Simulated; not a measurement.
# Rh2O6Ba2, r2SCAN: a self-consistent calculation at fixed positions

Program: an electronic-structure code (development build), plane waves with its own PAW datasets. The cell is a known structure type with other elements put in, at an estimated volume. It was generated, and needn't be a real material.

## Input

Lengths are in Å, energies in eV and positions fractional. Keys for the starting density, mixing and convergence are left out.

```yaml
crystal:
  lattice:
    - [4.03397162, 0.0, 0.0]
    - [0.0, 4.03397162, 0.0]
    - [0.0, 0.0, 8.06794324]
  atoms:
    - { symbol: Rh, position: [0.0, 0.0, 0.0], spin: 5.0 }
    - { symbol: Rh, position: [0.0, 0.0, 0.5], spin: 5.0 }
    - { symbol: O, position: [0.5, 0.0, 0.0] }
    - { symbol: O, position: [0.5, 0.0, 0.5] }
    - { symbol: O, position: [0.0, 0.5, 0.0] }
    - { symbol: O, position: [0.0, 0.5, 0.5] }
    - { symbol: O, position: [0.0, 0.0, 0.25] }
    - { symbol: O, position: [0.0, 0.0, 0.75] }
    - { symbol: Ba, position: [0.5, 0.5, 0.25] }
    - { symbol: Ba, position: [0.5, 0.5, 0.75] }
kpoints:
  mp_grid: { grid: [5, 5, 3], shift: [0.0, 0.0, 0.0] }
magnetization:
  spin_polarized: true
scf:
  occupations: { method: fermi_dirac }
hamiltonian:
  pseudopotentials: { kind: paw }
  xc: r2scan
basis:
  ecutwfc: 500
```

## Result

- Free energy: -28173.1387 eV per cell, -2817.3139 eV per atom (its zero depends on the PAW datasets)
- Energy extrapolated to zero smearing: -28173.0360 eV per cell
- Valence electrons: 90
- k-points at the start of the run: 12
- Spin: collinear
- Total spin moment of the cell: about 3.4 μB

Electrons near each atom are the smooth valence density's integral over a sphere (radii in Å: Rh 1.40, O 0.95, Ba 1.40). The spheres may overlap, only waves up to 11 Å⁻¹ are summed, and the values aren't ionic charges. The spin moments are the program's own, from other spheres that don't overlap.

| Atom | Electrons | Spin moment, μB |
|---|---|---|
| Rh 1 | 16.60 | 0.92 |
| Rh 2 | 16.60 | 0.92 |
| O 3 | 5.69 | 0.19 |
| O 4 | 5.69 | 0.19 |
| O 5 | 5.69 | 0.19 |
| O 6 | 5.69 | 0.19 |
| O 7 | 5.69 | 0.17 |
| O 8 | 5.69 | 0.17 |
| Ba 9 | 7.41 | 0.01 |
| Ba 10 | 7.41 | 0.01 |

Long-wave Fourier components of the smooth valence density, as its integral over the cell times exp(-iG·r), in electrons:

| h k l | d, Å | Re | Im |
|---|---|---|---|
| 0 0 2 | 4.034 | 25.1 | 0.00 |
| 0 1 0 | 4.034 | 25.1 | 0.00 |
| 1 0 0 | 4.034 | 25.1 | 0.00 |
| 0 1 2 | 2.852 | 17.5 | 0.00 |
| 0 1 -2 | 2.852 | 17.5 | 0.00 |
| 1 0 2 | 2.852 | 17.5 | 0.00 |
| 1 0 -2 | 2.852 | 17.5 | 0.00 |
| 1 1 0 | 2.852 | 17.6 | 0.00 |
| 1 -1 0 | 2.852 | 17.6 | 0.00 |
| 1 1 2 | 2.329 | -9.09 | 0.00 |
| 1 1 -2 | 2.329 | -9.09 | 0.00 |
| 1 -1 2 | 2.329 | -9.09 | 0.00 |
| 1 -1 -2 | 2.329 | -9.09 | 0.00 |
| 0 0 4 | 2.017 | 33.6 | 0.00 |

This state isn't known to be the ground state.
